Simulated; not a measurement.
# ReCaBa2O6, r2SCAN: a self-consistent calculation at fixed positions

Program: an electronic-structure code (development build), plane waves with its own PAW datasets. The cell is a known structure type with other elements put in, at an estimated volume. It was generated, and needn't be a real material.

## Input

Lengths are in Å, energies in eV and positions fractional. Keys for the starting density, mixing and convergence are left out.

```yaml
crystal:
  lattice:
    - [0.0, 4.1620154, 4.1620154]
    - [4.1620154, 0.0, 4.1620154]
    - [4.1620154, 4.1620154, 0.0]
  atoms:
    - { symbol: Re, position: [0.0, 0.0, 0.0], spin: 1.0 }
    - { symbol: Ca, position: [0.5, 0.5, 0.5] }
    - { symbol: Ba, position: [0.25, 0.25, 0.25] }
    - { symbol: Ba, position: [0.75, 0.75, 0.75] }
    - { symbol: O, position: [0.773905762, 0.226094238, 0.226094238] }
    - { symbol: O, position: [0.226094238, 0.773905762, 0.773905762] }
    - { symbol: O, position: [0.226094238, 0.773905762, 0.226094238] }
    - { symbol: O, position: [0.773905762, 0.226094238, 0.773905762] }
    - { symbol: O, position: [0.226094238, 0.226094238, 0.773905762] }
    - { symbol: O, position: [0.773905762, 0.773905762, 0.226094238] }
kpoints:
  mp_grid: { grid: [4, 4, 4], shift: [0.0, 0.0, 0.0] }
magnetization:
  spin_polarized: true
scf:
  occupations: { method: fermi_dirac, width: 0.0112 }
hamiltonian:
  pseudopotentials: { kind: paw }
  xc: r2scan
basis:
  ecutwfc: 500
```

## Result

- Free energy: -28054.9783 eV per cell, -2805.4978 eV per atom (its zero depends on the PAW datasets)
- Energy extrapolated to zero smearing: -28054.9769 eV per cell
- Valence electrons: 81
- k-points at the start of the run: 8
- Spin: collinear
- Total spin moment of the cell: about 0.9 μB

Electrons near each atom are the smooth valence density's integral over a sphere (radii in Å: Re 1.40, Ca 1.40, Ba 1.40, O 0.95). The spheres may overlap, only waves up to 11 Å⁻¹ are summed, and the values aren't ionic charges. The spin moments are the program's own, from other spheres that don't overlap.

| Atom | Electrons | Spin moment, μB |
|---|---|---|
| Re 1 | 15.07 | 0.38 |
| Ca 2 | 8.79 | 0.01 |
| Ba 3 | 7.36 | 0.01 |
| Ba 4 | 7.36 | 0.01 |
| O 5 | 5.79 | 0.01 |
| O 6 | 5.79 | 0.01 |
| O 7 | 5.79 | 0.01 |
| O 8 | 5.79 | 0.01 |
| O 9 | 5.79 | 0.01 |
| O 10 | 5.79 | 0.01 |

Long-wave Fourier components of the smooth valence density, as the integral over the cell of the density times exp(-iG·r), in electrons:

| h k l | d, Å | Re | Im |
|---|---|---|---|
| 0 0 1 | 4.806 | 8.56 | 0.00 |
| 0 1 0 | 4.806 | 8.56 | 0.00 |
| 1 0 0 | 4.806 | 8.56 | 0.00 |
| 1 1 1 | 4.806 | 8.56 | 0.00 |
| 0 1 1 | 4.162 | 17.7 | 0.00 |
| 1 0 1 | 4.162 | 17.7 | 0.00 |
| 1 1 0 | 4.162 | 17.7 | 0.00 |
| 0 1 -1 | 2.943 | 11.8 | 0.00 |
| 1 0 -1 | 2.943 | 11.8 | 0.00 |
| 1 1 2 | 2.943 | 11.8 | 0.00 |
| 1 2 1 | 2.943 | 11.8 | 0.00 |
| 1 -1 0 | 2.943 | 11.8 | 0.00 |
| 2 1 1 | 2.943 | 11.8 | 0.00 |
| 0 1 2 | 2.510 | 0.60 | 0.00 |

This state isn't known to be the ground state.
